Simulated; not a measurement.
# NdBr, PBE: a self-consistent calculation at fixed positions

Program: an electronic-structure code (development build), plane waves with its own PAW datasets. The cell is a known structure type with other elements put in, then strained and with its atoms displaced. It was generated, and needn't be a real material.

## Input

Lengths are in Å, energies in eV and positions fractional. Keys for the starting density, mixing and convergence are left out.

```yaml
crystal:
  lattice:
    - [-0.013505, 2.993714, 3.062297]
    - [3.090956, -0.006453, 3.055245]
    - [3.161548, 3.057254, -0.077045]
  atoms:
    - { symbol: Nd, position: [0.974841, 0.018454, 0.994815] }
    - { symbol: Br, position: [0.596383, 0.455178, 0.469384] }
kpoints:
  mp_grid: { grid: [5, 5, 5], shift: [0.0, 0.0, 0.5] }
magnetization:
  spin_polarized: false
scf:
  occupations: { method: fermi_dirac }
  lower_state_search: "off"
hamiltonian:
  pseudopotentials: { kind: paw }
  xc: pbe
basis:
  ecutwfc: 420
```

## Result

- Free energy: -10114.6363 eV per cell, -5057.3182 eV per atom (its zero depends on the PAW datasets)
- Energy extrapolated to zero smearing: -10114.3279 eV per cell
- Valence electrons: 21
- k-points at the start of the run: 63
- Spin: not polarised

Electrons near each atom are the smooth valence density's integral over a sphere (radii in Å: Nd 1.40, Br 1.40). The spheres may overlap, only waves up to 11 Å⁻¹ are summed, and the values aren't ionic charges.

| Atom | Electrons |
|---|---|
| Nd 1 | 11.62 |
| Br 2 | 6.21 |

Long-wave Fourier components of the smooth valence density, as its integral over the cell times exp(-iG·r), in electrons:

| h k l | d, Å | Re | Im |
|---|---|---|---|
| 0 0 1 | 3.644 | 4.41 | -0.47 |
| 1 0 0 | 3.544 | 4.82 | 3.40 |
| 0 1 0 | 3.536 | 4.33 | -1.97 |
| 1 1 1 | 3.525 | 4.23 | 1.09 |
| 0 1 1 | 3.132 | 9.60 | 0.78 |
| 1 1 0 | 3.096 | 9.65 | -0.64 |
| 1 0 1 | 3.028 | 9.11 | 0.13 |
| 1 0 -1 | 2.232 | 5.05 | -0.42 |
| 1 1 2 | 2.197 | 5.21 | 0.50 |
| 0 1 -1 | 2.189 | 5.15 | -0.48 |
| 1 2 1 | 2.173 | 5.10 | 0.01 |
| 1 -1 0 | 2.157 | 4.45 | 0.17 |
| 2 1 1 | 2.141 | 4.52 | 0.14 |
| 0 1 2 | 1.908 | 2.42 | -0.45 |

This state isn't known to be the ground state.
